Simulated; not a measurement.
# Ca7N2Te3, PBE: a self-consistent calculation at fixed positions

Program: an electronic-structure code (development build), plane waves with its own PAW datasets. The cell is a known structure type with other elements put in, at an estimated volume. It was generated, and needn't be a real material.

## Input

Lengths are in Å, energies in eV and positions fractional. Keys for the starting density, mixing and convergence are left out.

```yaml
crystal:
  lattice:
    - [4.940516, 0.0, 0.0]
    - [2.470258, -12.482517, 0.0]
    - [0.0, 0.0, -4.920351]
  atoms:
    - { symbol: Ca, position: [0.0, 0.0, 0.0] }
    - { symbol: "N", position: [0.1027, 0.7946, 0.0] }
    - { symbol: "N", position: [0.8973, 0.2054, 0.0] }
    - { symbol: Ca, position: [0.40004, 0.19992, 0.0] }
    - { symbol: Ca, position: [0.59996, 0.80008, 0.0] }
    - { symbol: Ca, position: [0.1982, 0.6036, 0.0] }
    - { symbol: Ca, position: [0.8018, 0.3964, 0.0] }
    - { symbol: Te, position: [0.29317, 0.41366, 0.5] }
    - { symbol: Te, position: [0.70683, 0.58634, 0.5] }
    - { symbol: Te, position: [0.5, 0.0, 0.5] }
    - { symbol: Ca, position: [0.0998, 0.8004, 0.5] }
    - { symbol: Ca, position: [0.9002, 0.1996, 0.5] }
kpoints:
  mp_grid: { grid: [4, 2, 4], shift: [0.0, 0.5, 0.0] }
magnetization:
  spin_polarized: false
scf:
  occupations: { method: fermi_dirac }
  lower_state_search: "off"
hamiltonian:
  pseudopotentials: { kind: paw }
  xc: pbe
basis:
  ecutwfc: 420
```

## Result

- Free energy: -34437.9981 eV per cell, -2869.8332 eV per atom (its zero depends on the PAW datasets)
- Energy extrapolated to zero smearing: -34437.9237 eV per cell
- Valence electrons: 128
- k-points at the start of the run: 12
- Spin: not polarised

Electrons near each atom are the smooth valence density's integral over a sphere (radii in Å: Ca 1.40, N 1.02, Te 1.40). The spheres may overlap, only waves up to 11 Å⁻¹ are summed, and the values aren't ionic charges.

| Atom | Electrons |
|---|---|
| Ca 1 | 8.49 |
| N 2 | 4.72 |
| N 3 | 4.72 |
| Ca 4 | 8.50 |
| Ca 5 | 8.50 |
| Ca 6 | 8.48 |
| Ca 7 | 8.48 |
| Te 8 | 14.12 |
| Te 9 | 14.12 |
| Te 10 | 14.12 |
| Ca 11 | 8.51 |
| Ca 12 | 8.51 |

Long-wave Fourier components of the smooth valence density, as its integral over the cell times exp(-iG·r), in electrons:

| h k l | d, Å | Re | Im |
|---|---|---|---|
| 0 1 0 | 12.482 | -2.08 | 0.00 |
| 0 2 0 | 6.241 | 4.51 | 0.00 |
| 0 0 1 | 4.920 | -6.56 | 0.00 |
| 1 0 0 | 4.846 | 0.17 | 0.00 |
| 1 1 0 | 4.846 | 0.17 | 0.00 |
| 0 1 1 | 4.578 | 7.08 | 0.00 |
| 0 1 -1 | 4.578 | 7.08 | 0.00 |
| 1 2 0 | 4.248 | -2.26 | 0.00 |
| 1 -1 0 | 4.248 | -2.25 | 0.00 |
| 0 3 0 | 4.161 | -3.72 | 0.00 |
| 0 2 1 | 3.864 | -18.9 | 0.00 |
| 0 2 -1 | 3.864 | -18.9 | 0.00 |
| 1 3 0 | 3.512 | -20.7 | 0.00 |
| 1 -2 0 | 3.512 | -20.7 | 0.00 |

This state isn't known to be the ground state.
